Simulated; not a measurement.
# Au4Ho2Sc4, PBE: a self-consistent calculation at fixed positions

Program: an electronic-structure code (development build), plane waves with its own PAW datasets. The cell is a known structure type with other elements put in, at an estimated volume. It was generated, and needn't be a real material.

## Input

Lengths are in Å, energies in eV and positions fractional. Keys for the starting density, mixing and convergence are left out.

```yaml
crystal:
  lattice:
    - [4.42565576, 4.42565576, 0.0]
    - [-4.42565576, 4.42565576, 0.0]
    - [2.21282788, 2.21282788, -5.18752498]
  atoms:
    - { symbol: Au, position: [0.0, 0.75, 0.5], spin: 0.0 }
    - { symbol: Au, position: [0.5, 0.25, 0.5], spin: 0.0 }
    - { symbol: Au, position: [0.0, 0.25, 0.5], spin: 0.0 }
    - { symbol: Au, position: [0.5, 0.75, 0.5], spin: 0.0 }
    - { symbol: Ho, position: [0.0, 0.0, 0.0], spin: 4.0 }
    - { symbol: Ho, position: [0.5, 0.5, 0.0], spin: 4.0 }
    - { symbol: Sc, position: [0.375, 0.0, 0.25], spin: 0.0 }
    - { symbol: Sc, position: [0.875, 0.5, 0.25], spin: 0.0 }
    - { symbol: Sc, position: [0.125, 0.5, 0.75], spin: 0.0 }
    - { symbol: Sc, position: [0.625, 0.0, 0.75], spin: 0.0 }
kpoints:
  mp_grid: { grid: [4, 3, 4], shift: [0.0, 0.0, 0.0] }
magnetization:
  spin_polarized: true
scf:
  occupations: { method: fermi_dirac }
hamiltonian:
  pseudopotentials: { kind: paw }
  xc: pbe
basis:
  ecutwfc: 420
```

## Result

- Free energy: -83780.0796 eV per cell, -8378.0080 eV per atom (its zero depends on the PAW datasets)
- Energy extrapolated to zero smearing: -83779.8184 eV per cell
- Valence electrons: 162
- k-points at the start of the run: 26 (the crystal's symmetry wasn't imposed)
- Spin: collinear
- Total spin moment of the cell: about 9.7 μB

Electrons near each atom are the smooth valence density's integral over a sphere (radii in Å: Au 1.40, Ho 1.40, Sc 1.40). The spheres may overlap, only waves up to 11 Å⁻¹ are summed, and the values aren't ionic charges. The spin moments are the program's own, from other spheres that don't overlap.

| Atom | Electrons | Spin moment, μB |
|---|---|---|
| Au 1 | 18.12 | 0.02 |
| Au 2 | 18.12 | 0.02 |
| Au 3 | 18.12 | 0.02 |
| Au 4 | 18.12 | 0.02 |
| Ho 5 | 18.85 | 3.68 |
| Ho 6 | 18.85 | 3.68 |
| Sc 7 | 10.02 | 0.25 |
| Sc 8 | 10.02 | 0.25 |
| Sc 9 | 10.02 | 0.25 |
| Sc 10 | 10.02 | 0.25 |

Long-wave Fourier components of the smooth valence density, as its integral over the cell times exp(-iG·r), in electrons:

| h k l | d, Å | Re | Im |
|---|---|---|---|
| 0 0 1 | 5.188 | -28.7 | 0.00 |
| 1 1 0 | 4.071 | 9.76 | 0.00 |
| 1 1 1 | 4.071 | 9.76 | 0.00 |
| 1 -1 0 | 4.071 | 9.76 | 0.00 |
| 1 -1 1 | 4.071 | 9.76 | 0.00 |
| 0 2 0 | 3.129 | 5.38 | 0.00 |
| 2 0 1 | 3.129 | 5.37 | 0.00 |
| 1 1 2 | 2.725 | 41.8 | 0.00 |
| 1 1 -1 | 2.725 | 41.8 | 0.00 |
| 1 -1 2 | 2.725 | 41.8 | 0.00 |
| 1 -1 -1 | 2.725 | 41.8 | 0.00 |
| 0 2 1 | 2.680 | 66.5 | 0.00 |
| 0 2 -1 | 2.680 | 66.5 | 0.00 |
| 2 0 0 | 2.680 | 66.5 | 0.00 |

This state isn't known to be the ground state. An open f shell has many self-consistent states, and a run often ends in a higher one.
